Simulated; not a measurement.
# PrO3Ba, r2SCAN +U with spin-orbit coupling: a self-consistent calculation at fixed positions

Program: an electronic-structure code (development build), plane waves with its own PAW datasets. The cell is a known structure type with other elements put in, at an estimated volume, with no exact symmetry. It was generated, and needn't be a real material.

## Input

Lengths are in Å, energies in eV and positions fractional. Keys for the starting density, mixing and convergence are left out.

```yaml
crystal:
  lattice:
    - [4.53643237, 0.0, 0.0]
    - [0.0, 4.53643237, 0.0]
    - [0.0, 0.0, 4.53643237]
  atoms:
    - { symbol: Pr, position: [0.003928806, 0.016584631, 0.017616116] }
    - { symbol: O, position: [0.5145204, 0.992939136, 0.00565195] }
    - { symbol: O, position: [0.001419154, 0.508158285, 0.987560495] }
    - { symbol: O, position: [0.998115208, 0.986908709, 0.489554225] }
    - { symbol: Ba, position: [0.507798799, 0.465878059, 0.504738618] }
kpoints:
  mp_grid: { grid: [4, 4, 4], shift: [0.0, 0.0, 0.0] }
magnetization:
  noncollinear: true
  spin_orbit: true
scf:
  occupations: { method: fermi_dirac }
hamiltonian:
  pseudopotentials: { kind: paw_fr }
  xc: r2scan
  hubbard:
    projectors: all-electron-ortho-atomic
    sites: [{ species: Pr, l: f, u_eff: 2.82 }]
basis:
  ecutwfc: 500
```

## Result

- Free energy: -14595.7948 eV per cell, -2919.1590 eV per atom (its zero depends on the PAW datasets)
- Energy extrapolated to zero smearing: -14595.7256 eV per cell
- Valence electrons: 41
- k-points at the start of the run: 36
- Spin: spinor wavefunctions, with every site's spin moment under 0.01 μB

Electrons near each atom are the smooth valence density's integral over a sphere (radii in Å: Pr 1.40, O 0.95, Ba 1.40). The spheres may overlap, only waves up to 11 Å⁻¹ are summed, and the values aren't ionic charges.

| Atom | Electrons |
|---|---|
| Pr 1 | 10.54 |
| O 2 | 5.65 |
| O 3 | 5.64 |
| O 4 | 5.66 |
| Ba 5 | 7.27 |

Eigenvalues of the Hubbard occupation matrices (spin and orbital together):

- Pr 1 4f: 0.03 0.03 0.03 0.03 0.03 0.03 0.10 0.10 0.12 0.12 0.12 0.12 0.51 0.51

Long-wave Fourier components of the smooth valence density, as the integral over the cell of the density times exp(-iG·r), in electrons:

| h k l | d, Å | Re | Im |
|---|---|---|---|
| 0 0 1 | 4.536 | 8.08 | -0.89 |
| 0 1 0 | 4.536 | 8.20 | -1.15 |
| 1 0 0 | 4.536 | 8.15 | 0.60 |
| 0 1 1 | 3.208 | 4.90 | -1.40 |
| 0 1 -1 | 3.208 | 4.96 | 1.89 |
| 1 0 1 | 3.208 | 5.02 | -0.56 |
| 1 0 -1 | 3.208 | 5.02 | 0.56 |
| 1 1 0 | 3.208 | 4.93 | 0.81 |
| 1 -1 0 | 3.208 | 4.93 | -0.40 |
| 1 1 1 | 2.619 | -10.5 | -1.81 |
| 1 1 -1 | 2.619 | -10.4 | -0.08 |
| 1 -1 1 | 2.619 | -10.3 | 0.83 |
| 1 -1 -1 | 2.619 | -10.5 | 2.57 |
| 0 0 2 | 2.268 | 15.4 | -0.03 |

A later search on this cell and these settings reached a lower state, so the state above isn't the ground state. An open f shell has many self-consistent states, and a run often ends in a higher one.
